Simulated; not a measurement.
# O2HfCr, r2SCAN: a self-consistent calculation at fixed positions

Program: an electronic-structure code (development build), plane waves with its own PAW datasets. The cell is a known structure type with other elements put in, then strained and with its atoms displaced. It was generated, and needn't be a real material.

## Input

Lengths are in Å, energies in eV and positions fractional. Keys for the starting density, mixing and convergence are left out.

```yaml
crystal:
  lattice:
    - [3.050353, 0.063598, 0.027649]
    - [-1.470099, 2.660932, -0.058776]
    - [0.00913, -1.881218, 5.108418]
  atoms:
    - { symbol: O, position: [0.227443, 0.444889, 0.726571] }
    - { symbol: O, position: [0.775932, 0.53734, 0.297064] }
    - { symbol: Hf, position: [0.968689, 0.993014, 0.004323] }
    - { symbol: Cr, position: [0.505759, 0.968267, 0.492034] }
kpoints:
  mp_grid: { grid: [7, 7, 4], shift: [0.0, 0.0, 0.0] }
magnetization:
  spin_polarized: false
scf:
  occupations: { method: fermi_dirac }
  lower_state_search: "off"
hamiltonian:
  pseudopotentials: { kind: paw }
  xc: r2scan
basis:
  ecutwfc: 500
```

## Result

- Free energy: -20253.7456 eV per cell, -5063.4364 eV per atom (its zero depends on the PAW datasets)
- Energy extrapolated to zero smearing: -20253.6671 eV per cell
- Valence electrons: 52
- k-points at the start of the run: 99
- Spin: not polarised

Electrons near each atom are the smooth valence density's integral over a sphere (radii in Å: O 0.95, Hf 1.40, Cr 1.40). The spheres may overlap, only waves up to 11 Å⁻¹ are summed, and the values aren't ionic charges.

| Atom | Electrons |
|---|---|
| O 1 | 5.80 |
| O 2 | 5.83 |
| Hf 3 | 24.26 |
| Cr 4 | 13.95 |

Long-wave Fourier components of the smooth valence density, as its integral over the cell times exp(-iG·r), in electrons:

| h k l | d, Å | Re | Im |
|---|---|---|---|
| 0 0 1 | 5.076 | 7.85 | -1.03 |
| 0 1 -1 | 2.664 | 6.74 | -0.23 |
| 1 0 0 | 2.659 | 8.19 | 3.42 |
| 1 -1 0 | 2.554 | 8.11 | 4.28 |
| 1 0 -1 | 2.546 | 15.5 | 2.18 |
| 0 0 2 | 2.538 | 16.7 | 1.07 |
| 0 1 0 | 2.509 | 15.9 | 1.92 |
| 1 -1 1 | 2.490 | 15.5 | 1.48 |
| 0 1 -2 | 2.233 | 27.8 | 3.46 |
| 1 0 1 | 2.203 | 27.0 | 1.85 |
| 1 -1 -1 | 2.118 | 25.6 | 0.34 |
| 1 0 -2 | 2.021 | 6.99 | 4.25 |
| 1 -1 2 | 2.013 | 7.35 | 1.71 |
| 0 1 1 | 1.983 | 8.61 | -1.51 |

This state isn't known to be the ground state.
